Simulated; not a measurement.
# Y4Mo2Si4B2, r2SCAN: a self-consistent calculation at fixed positions

Program: an electronic-structure code (development build), plane waves with its own PAW datasets. The cell is a known structure type with other elements put in, then strained and with its atoms displaced. It was generated, and needn't be a real material.

## Input

Lengths are in Å, energies in eV and positions fractional. Keys for the starting density, mixing and convergence are left out.

```yaml
crystal:
  lattice:
    - [6.832991, 0.161849, -0.186618]
    - [0.161849, 6.878526, 0.043339]
    - [-0.112634, 0.026158, 4.189388]
  atoms:
    - { symbol: "Y", position: [0.191843, 0.698062, 0.503634] }
    - { symbol: "Y", position: [0.328916, 0.168874, 0.491661] }
    - { symbol: "Y", position: [0.82712, 0.319395, 0.502271] }
    - { symbol: "Y", position: [0.725839, 0.828253, 0.494908] }
    - { symbol: Mo, position: [0.995149, 0.976969, 0.988488] }
    - { symbol: Mo, position: [0.50318, 0.494497, 0.009075] }
    - { symbol: Si, position: [0.613123, 0.166758, 0.983096] }
    - { symbol: Si, position: [0.838933, 0.62566, 0.979825] }
    - { symbol: Si, position: [0.348784, 0.878464, 0.049114] }
    - { symbol: Si, position: [0.136049, 0.398219, 0.999309] }
    - { symbol: B, position: [0.019941, 0.999894, 0.520519] }
    - { symbol: B, position: [0.512264, 0.518249, 0.471598] }
kpoints:
  mp_grid: { grid: [3, 3, 4], shift: [0.5, 0.0, 0.0] }
magnetization:
  spin_polarized: false
scf:
  occupations: { method: fermi_dirac }
  lower_state_search: "off"
hamiltonian:
  pseudopotentials: { kind: paw }
  xc: r2scan
basis:
  ecutwfc: 500
```

## Result

- Free energy: -28247.8445 eV per cell, -2353.9870 eV per atom (its zero depends on the PAW datasets)
- Energy extrapolated to zero smearing: -28247.7687 eV per cell
- Valence electrons: 94
- k-points at the start of the run: 19
- Spin: not polarised

Electrons near each atom are the smooth valence density's integral over a sphere (radii in Å: Y 1.40, Mo 1.40, Si 1.40, B 1.15). The spheres may overlap, only waves up to 11 Å⁻¹ are summed, and the values aren't ionic charges.

| Atom | Electrons |
|---|---|
| Y 1 | 9.23 |
| Y 2 | 9.11 |
| Y 3 | 9.12 |
| Y 4 | 9.22 |
| Mo 5 | 12.97 |
| Mo 6 | 13.13 |
| Si 7 | 3.64 |
| Si 8 | 3.70 |
| Si 9 | 3.58 |
| Si 10 | 3.43 |
| B 11 | 3.24 |
| B 12 | 3.07 |

Long-wave Fourier components of the smooth valence density, as its integral over the cell times exp(-iG·r), in electrons:

| h k l | d, Å | Re | Im |
|---|---|---|---|
| 0 1 0 | 6.872 | 1.04 | 1.94 |
| 1 0 0 | 6.820 | 1.34 | 0.83 |
| 1 1 0 | 4.960 | 18.0 | 2.67 |
| 1 -1 0 | 4.729 | 16.6 | -5.14 |
| 0 0 1 | 4.184 | -4.44 | -0.44 |
| 1 0 -1 | 3.657 | -0.82 | -2.31 |
| 0 1 1 | 3.597 | -2.01 | 1.29 |
| 0 1 -1 | 3.551 | -2.17 | -0.70 |
| 1 0 1 | 3.483 | -2.19 | 2.44 |
| 0 2 0 | 3.436 | 4.89 | 3.79 |
| 2 0 0 | 3.410 | 2.57 | 3.50 |
| 1 1 -1 | 3.246 | 15.1 | 0.73 |
| 1 -1 -1 | 3.211 | 14.8 | -0.48 |
| 1 1 1 | 3.153 | 13.6 | 1.57 |

This state isn't known to be the ground state.
